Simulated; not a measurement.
# InKRb2F6, PBE: a self-consistent calculation at fixed positions

Program: an electronic-structure code (development build), plane waves with its own PAW datasets. The cell is disordered. It was generated, and needn't be a real material.

## Input

Lengths are in Å, energies in eV and positions fractional. Keys for the starting density, mixing and convergence are left out.

```yaml
crystal:
  lattice:
    - [6.123706, -1.065828, -1.962363]
    - [-0.487357, 4.728221, -0.457705]
    - [0.327595, 0.194362, 7.106325]
  atoms:
    - { symbol: In, position: [0.302867, 0.736232, 0.453836] }
    - { symbol: K, position: [0.576526, 0.348948, 0.706425] }
    - { symbol: Rb, position: [0.764659, 0.871597, 0.175504] }
    - { symbol: Rb, position: [0.303322, 0.238318, 0.098161] }
    - { symbol: F, position: [0.956494, 0.42421, 0.178884] }
    - { symbol: F, position: [0.128942, 0.698835, 0.131978] }
    - { symbol: F, position: [0.174702, 0.247199, 0.449472] }
    - { symbol: F, position: [0.963593, 0.890505, 0.787786] }
    - { symbol: F, position: [0.723759, 0.356676, 0.388849] }
    - { symbol: F, position: [0.993195, 0.502304, 0.905173] }
kpoints:
  mp_grid: { grid: [3, 4, 3], shift: [0.5, 0.0, 0.5] }
magnetization:
  spin_polarized: false
scf:
  occupations: { method: fermi_dirac }
  lower_state_search: "off"
hamiltonian:
  pseudopotentials: { kind: paw }
  xc: pbe
basis:
  ecutwfc: 420
```

## Result

- Free energy: -18516.4162 eV per cell, -1851.6416 eV per atom (its zero depends on the PAW datasets)
- Energy extrapolated to zero smearing: -18516.2768 eV per cell
- Valence electrons: 82
- k-points at the start of the run: 19
- Spin: not polarised

Electrons near each atom are the smooth valence density's integral over a sphere (radii in Å: In 1.40, K 1.40, Rb 1.40, F 0.96). The spheres may overlap, only waves up to 11 Å⁻¹ are summed, and the values aren't ionic charges.

| Atom | Electrons |
|---|---|
| In 1 | 11.31 |
| K 2 | 7.85 |
| Rb 3 | 7.48 |
| Rb 4 | 7.51 |
| F 5 | 6.64 |
| F 6 | 6.70 |
| F 7 | 6.66 |
| F 8 | 6.54 |
| F 9 | 6.62 |
| F 10 | 6.58 |

Long-wave Fourier components of the smooth valence density, as its integral over the cell times exp(-iG·r), in electrons:

| h k l | d, Å | Re | Im |
|---|---|---|---|
| 0 0 1 | 6.799 | -0.81 | -13.8 |
| 1 0 0 | 6.078 | 14.5 | -6.92 |
| 1 0 -1 | 5.360 | 19.1 | 8.61 |
| 0 1 0 | 4.601 | -12.9 | -1.76 |
| 1 -1 0 | 4.231 | -8.61 | -7.65 |
| 0 1 -1 | 4.090 | -1.46 | 0.13 |
| 1 0 1 | 3.997 | 8.92 | 1.63 |
| 1 -1 -1 | 3.709 | -6.80 | -12.0 |
| 0 1 1 | 3.582 | -0.77 | 6.68 |
| 1 -1 1 | 3.485 | 9.00 | 5.56 |
| 1 0 -2 | 3.413 | -2.47 | -20.8 |
| 0 0 2 | 3.399 | -0.59 | 0.15 |
| 1 1 -1 | 3.308 | -10.8 | 3.18 |
| 1 1 0 | 3.284 | 1.46 | 4.93 |

This state isn't known to be the ground state.
